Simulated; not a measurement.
# La3SnF, a composed functional: a self-consistent calculation at fixed positions

Program: an electronic-structure code (development build), plane waves with its own PAW datasets. The cell is a known structure type with other elements put in, at an estimated volume. It was generated, and needn't be a real material.

## Input

Lengths are in Å, energies in eV and positions fractional. Keys for the starting density, mixing and convergence are left out.

```yaml
crystal:
  lattice:
    - [5.011746, 0.0, 0.0]
    - [0.0, 5.011746, 0.0]
    - [0.0, 0.0, 5.011746]
  atoms:
    - { symbol: La, position: [0.5, 0.0, 0.0] }
    - { symbol: La, position: [0.0, 0.5, 0.0] }
    - { symbol: La, position: [0.0, 0.0, 0.5] }
    - { symbol: Sn, position: [0.5, 0.5, 0.5] }
    - { symbol: F, position: [0.0, 0.0, 0.0] }
kpoints:
  mp_grid: { grid: [4, 4, 4], shift: [0.5, 0.5, 0.5] }
magnetization:
  spin_polarized: false
scf:
  occupations: { method: cold, width: 0.0914 }
  lower_state_search: "off"
hamiltonian:
  pseudopotentials: { kind: paw }
  xc: { exchange: r2scan, correlation: pbesol }
basis:
  ecutwfc: 500
```

## Result

- Free energy: -25687.7243 eV per cell, -5137.5449 eV per atom (its zero depends on the PAW datasets)
- Energy extrapolated to zero smearing: -25687.7189 eV per cell
- Valence electrons: 54
- k-points at the start of the run: 4
- Spin: not polarised

Electrons near each atom are the smooth valence density's integral over a sphere (radii in Å: La 1.40, Sn 1.40, F 0.96). The spheres may overlap, only waves up to 11 Å⁻¹ are summed, and the values aren't ionic charges.

| Atom | Electrons |
|---|---|
| La 1 | 8.36 |
| La 2 | 8.36 |
| La 3 | 8.36 |
| Sn 4 | 12.29 |
| F 5 | 6.83 |

Long-wave Fourier components of the smooth valence density, as its integral over the cell times exp(-iG·r), in electrons:

| h k l | d, Å | Re | Im |
|---|---|---|---|
| 0 0 1 | 5.012 | 2.23 | 0.00 |
| 0 1 0 | 5.012 | 2.23 | 0.00 |
| 1 0 0 | 5.012 | 2.23 | 0.00 |
| 0 1 1 | 3.544 | 9.96 | 0.00 |
| 0 1 -1 | 3.544 | 9.96 | 0.00 |
| 1 0 1 | 3.544 | 9.96 | 0.00 |
| 1 0 -1 | 3.544 | 9.96 | 0.00 |
| 1 1 0 | 3.544 | 9.96 | 0.00 |
| 1 -1 0 | 3.544 | 9.96 | 0.00 |
| 1 1 1 | 2.893 | -13.7 | 0.00 |
| 1 1 -1 | 2.893 | -13.7 | 0.00 |
| 1 -1 1 | 2.893 | -13.7 | 0.00 |
| 1 -1 -1 | 2.893 | -13.7 | 0.00 |
| 0 0 2 | 2.506 | 19.9 | 0.00 |

This state isn't known to be the ground state.
